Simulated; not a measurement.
# K2Fe4S6, PBE: a self-consistent calculation at fixed positions

Program: an electronic-structure code (development build), plane waves with its own PAW datasets. The cell is strained, with displaced atoms. It was generated, and needn't be a real material.

## Input

Lengths are in Å, energies in eV and positions fractional. Keys for the starting density, mixing and convergence are left out.

```yaml
crystal:
  lattice:
    - [4.595946, 5.589409, -0.001748]
    - [4.592596, -5.586657, -0.000788]
    - [0.001522, 0.000473, -5.51201]
  atoms:
    - { symbol: K, position: [0.671197, 0.316846, 0.760096] }
    - { symbol: K, position: [0.317625, 0.646939, 0.254758] }
    - { symbol: Fe, position: [0.841215, 0.836432, 0.97823] }
    - { symbol: Fe, position: [0.142526, 0.150379, 0.508789] }
    - { symbol: Fe, position: [0.128708, 0.149197, 0.007889] }
    - { symbol: Fe, position: [0.846789, 0.872797, 0.52298] }
    - { symbol: S, position: [0.115008, 0.904909, 0.751787] }
    - { symbol: S, position: [0.881518, 0.108021, 0.246099] }
    - { symbol: S, position: [0.596057, 0.841578, 0.758818] }
    - { symbol: S, position: [0.392384, 0.161305, 0.235664] }
    - { symbol: S, position: [0.846406, 0.63024, 0.235215] }
    - { symbol: S, position: [0.15451, 0.380933, 0.737145] }
kpoints:
  mp_grid: { grid: [3, 3, 3], shift: [0.0, 0.5, 0.0] }
magnetization:
  spin_polarized: false
scf:
  occupations: { method: gaussian, width: 0.0119 }
  lower_state_search: "off"
hamiltonian:
  pseudopotentials: { kind: paw }
  xc: pbe
total_charge: 1
basis:
  ecutwfc: 420
```

## Result

- Free energy: -26422.2570 eV per cell, -2201.8548 eV per atom (its zero depends on the PAW datasets)
- Energy extrapolated to zero smearing: -26422.2564 eV per cell
- Valence electrons: 117
- k-points at the start of the run: 14
- Spin: not polarised

Electrons near each atom are the smooth valence density's integral over a sphere (radii in Å: K 1.40, Fe 1.40, S 1.32). The spheres may overlap, only waves up to 11 Å⁻¹ are summed, and the values aren't ionic charges.

| Atom | Electrons |
|---|---|
| K 1 | 7.78 |
| K 2 | 7.78 |
| Fe 3 | 16.12 |
| Fe 4 | 16.06 |
| Fe 5 | 16.01 |
| Fe 6 | 15.91 |
| S 7 | 5.47 |
| S 8 | 5.41 |
| S 9 | 5.31 |
| S 10 | 5.19 |
| S 11 | 5.33 |
| S 12 | 5.38 |

Long-wave Fourier components of the smooth valence density, as its integral over the cell times exp(-iG·r), in electrons:

| h k l | d, Å | Re | Im |
|---|---|---|---|
| 1 0 0 | 7.100 | 34.4 | 1.85 |
| 0 1 0 | 7.096 | 34.2 | -1.69 |
| 1 -1 0 | 5.588 | 53.2 | 5.19 |
| 0 0 1 | 5.512 | 1.17 | 4.03 |
| 1 1 0 | 4.594 | -9.36 | 0.92 |
| 1 0 1 | 4.355 | -7.45 | 3.70 |
| 0 1 1 | 4.354 | 0.34 | 5.41 |
| 1 0 -1 | 4.353 | 7.53 | 0.47 |
| 0 1 -1 | 4.352 | -4.25 | -1.94 |
| 1 -1 1 | 3.925 | 2.62 | 0.07 |
| 1 -1 -1 | 3.924 | -2.57 | -5.34 |
| 2 0 0 | 3.550 | -19.4 | -1.87 |
| 0 2 0 | 3.548 | -20.1 | -1.55 |
| 1 1 1 | 3.530 | -2.75 | -2.32 |

This state isn't known to be the ground state.
